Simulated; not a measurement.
# Sr2Rh4, PBE with spin-orbit coupling: a self-consistent calculation at fixed positions

Program: an electronic-structure code (development build), plane waves with its own PAW datasets. The cell is a crystal's, with a point defect. It was generated, and needn't be a real material.

## Input

Lengths are in Å, energies in eV and positions fractional. Keys for the starting density, mixing and convergence are left out.

```yaml
crystal:
  lattice:
    - [0.020957, 3.798509, 3.834589]
    - [3.850886, -0.037896, 3.893441]
    - [3.869132, 3.875607, -0.056142]
  atoms:
    - { symbol: Sr, position: [0.619862, 0.627169, 0.624483] }
    - { symbol: Rh, position: [0.110612, 0.641732, 0.612002], spin: 1, spin_axis: [0.66852, 0.44914, 0.59275] }
    - { symbol: Rh, position: [0.619572, 0.617878, 0.117016], spin: 1, spin_axis: [0.66852, 0.44914, 0.59275] }
    - { symbol: Rh, position: [0.619049, 0.126373, 0.628584], spin: 1, spin_axis: [0.66852, 0.44914, 0.59275] }
    - { symbol: Rh, position: [0.001732, 0.998321, 0.991884], spin: 1, spin_axis: [0.66852, 0.44914, 0.59275] }
    - { symbol: Sr, position: [0.257188, 0.235016, 0.256212] }
kpoints:
  mp_grid: { grid: [4, 4, 4], shift: [0.5, 0.5, 0.0] }
magnetization:
  noncollinear: true
  spin_orbit: true
scf:
  occupations: { method: fermi_dirac, width: 0.1162 }
hamiltonian:
  pseudopotentials: { kind: paw_fr }
  xc: pbe
basis:
  ecutwfc: 420
```

## Result

- Free energy: -32706.5802 eV per cell, -5451.0967 eV per atom (its zero depends on the PAW datasets)
- Energy extrapolated to zero smearing: -32706.3680 eV per cell
- Valence electrons: 88
- k-points at the start of the run: 64
- Spin: spinor wavefunctions
- Total spin moment of the cell: about (0.1, 0.0, 0.0) μB

Electrons near each atom are the smooth valence density's integral over a sphere (radii in Å: Sr 1.40, Rh 1.40). The spheres may overlap, only waves up to 11 Å⁻¹ are summed, and the values aren't ionic charges. The spin moments are the program's own, under a smooth weight round each atom that overlaps its neighbours', so an atom can show some of a neighbour's spin and they needn't add up to the total.

| Atom | Electrons | Spin moment (x, y, z), μB |
|---|---|---|
| Sr 1 | 8.56 | 0.00, 0.00, 0.00 |
| Rh 2 | 16.24 | 0.01, 0.01, 0.01 |
| Rh 3 | 16.21 | 0.01, 0.01, 0.01 |
| Rh 4 | 16.22 | 0.01, 0.01, 0.01 |
| Rh 5 | 15.89 | 0.02, 0.02, 0.01 |
| Sr 6 | 8.18 | 0.00, 0.00, 0.00 |

Long-wave Fourier components of the smooth valence density, as its integral over the cell times exp(-iG·r), in electrons:

| h k l | d, Å | Re | Im |
|---|---|---|---|
| 0 0 1 | 4.522 | -1.15 | 8.37 |
| 0 1 0 | 4.493 | 0.48 | 8.46 |
| 1 1 1 | 4.436 | -8.69 | -18.6 |
| 1 0 0 | 4.403 | -1.06 | 7.63 |
| 1 1 0 | 3.891 | 7.75 | 6.42 |
| 1 0 1 | 3.855 | 3.93 | 7.48 |
| 0 1 1 | 3.849 | 5.58 | 7.08 |
| 0 1 -1 | 2.780 | 8.19 | -1.88 |
| 1 1 2 | 2.738 | 19.7 | 0.35 |
| 1 2 1 | 2.738 | 19.5 | 2.38 |
| 1 0 -1 | 2.735 | 8.17 | 0.14 |
| 1 -1 0 | 2.710 | 8.25 | -3.05 |
| 2 1 1 | 2.699 | 19.4 | 0.53 |
| 1 1 -1 | 2.363 | 23.9 | -19.3 |

This state isn't known to be the ground state.
